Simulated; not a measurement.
# K2OsCl6F, r2SCAN: a self-consistent calculation at fixed positions

Program: an electronic-structure code (development build), plane waves with its own PAW datasets. The cell is a crystal's, with a point defect. It was generated, and needn't be a real material.

## Input

Lengths are in Å, energies in eV and positions fractional. Keys for the starting density, mixing and convergence are left out.

```yaml
crystal:
  lattice:
    - [0.041955, 5.01739, 4.991173]
    - [5.091447, -0.029789, 5.062917]
    - [4.978766, 4.976453, 0.082892]
  atoms:
    - { symbol: K, position: [0.25676, 0.258319, 0.244298] }
    - { symbol: K, position: [0.765529, 0.746875, 0.75735] }
    - { symbol: Os, position: [0.017141, 0.99455, 0.997599] }
    - { symbol: Cl, position: [0.746024, 0.244617, 0.238328] }
    - { symbol: Cl, position: [0.257197, 0.75972, 0.240694] }
    - { symbol: Cl, position: [0.244518, 0.755945, 0.762964] }
    - { symbol: Cl, position: [0.753279, 0.251759, 0.761386] }
    - { symbol: Cl, position: [0.241836, 0.228433, 0.749946] }
    - { symbol: Cl, position: [0.757382, 0.746704, 0.24931] }
    - { symbol: F, position: [0.5173, 0.489051, 0.48373] }
kpoints:
  mp_grid: { grid: [3, 3, 3], shift: [0.5, 0.5, 0.0] }
magnetization:
  spin_polarized: false
scf:
  occupations: { method: fermi_dirac, width: 0.056 }
  lower_state_search: "off"
hamiltonian:
  pseudopotentials: { kind: paw }
  xc: r2scan
total_charge: 1
basis:
  ecutwfc: 500
```

## Result

- Free energy: -21804.5826 eV per cell, -2180.4583 eV per atom (its zero depends on the PAW datasets)
- Energy extrapolated to zero smearing: -21804.4980 eV per cell
- Valence electrons: 82
- k-points at the start of the run: 14
- Spin: not polarised

Electrons near each atom are the smooth valence density's integral over a sphere (radii in Å: K 1.40, Os 1.40, Cl 1.28, F 0.96). The spheres may overlap, only waves up to 11 Å⁻¹ are summed, and the values aren't ionic charges.

| Atom | Electrons |
|---|---|
| K 1 | 7.76 |
| K 2 | 7.76 |
| Os 3 | 14.42 |
| Cl 4 | 6.08 |
| Cl 5 | 6.09 |
| Cl 6 | 6.12 |
| Cl 7 | 6.08 |
| Cl 8 | 6.16 |
| Cl 9 | 6.07 |
| F 10 | 6.54 |

Long-wave Fourier components of the smooth valence density, as its integral over the cell times exp(-iG·r), in electrons:

| h k l | d, Å | Re | Im |
|---|---|---|---|
| 0 1 0 | 5.860 | 7.55 | 0.05 |
| 1 1 1 | 5.814 | 8.97 | -0.94 |
| 1 0 0 | 5.749 | 7.46 | -0.59 |
| 0 0 1 | 5.687 | 8.88 | -0.52 |
| 0 1 1 | 5.012 | 16.0 | 2.48 |
| 1 0 1 | 5.011 | 16.0 | 0.61 |
| 1 1 0 | 4.984 | 16.1 | -1.27 |
| 1 2 1 | 3.590 | 19.4 | -3.24 |
| 1 -1 0 | 3.569 | 18.9 | -4.06 |
| 2 1 1 | 3.538 | 18.9 | -3.16 |
| 0 1 -1 | 3.529 | 19.1 | -0.48 |
| 1 1 2 | 3.519 | 19.0 | 0.64 |
| 1 0 -1 | 3.481 | 18.7 | -3.68 |
| 0 2 1 | 3.058 | 3.55 | -0.42 |

This state isn't known to be the ground state.
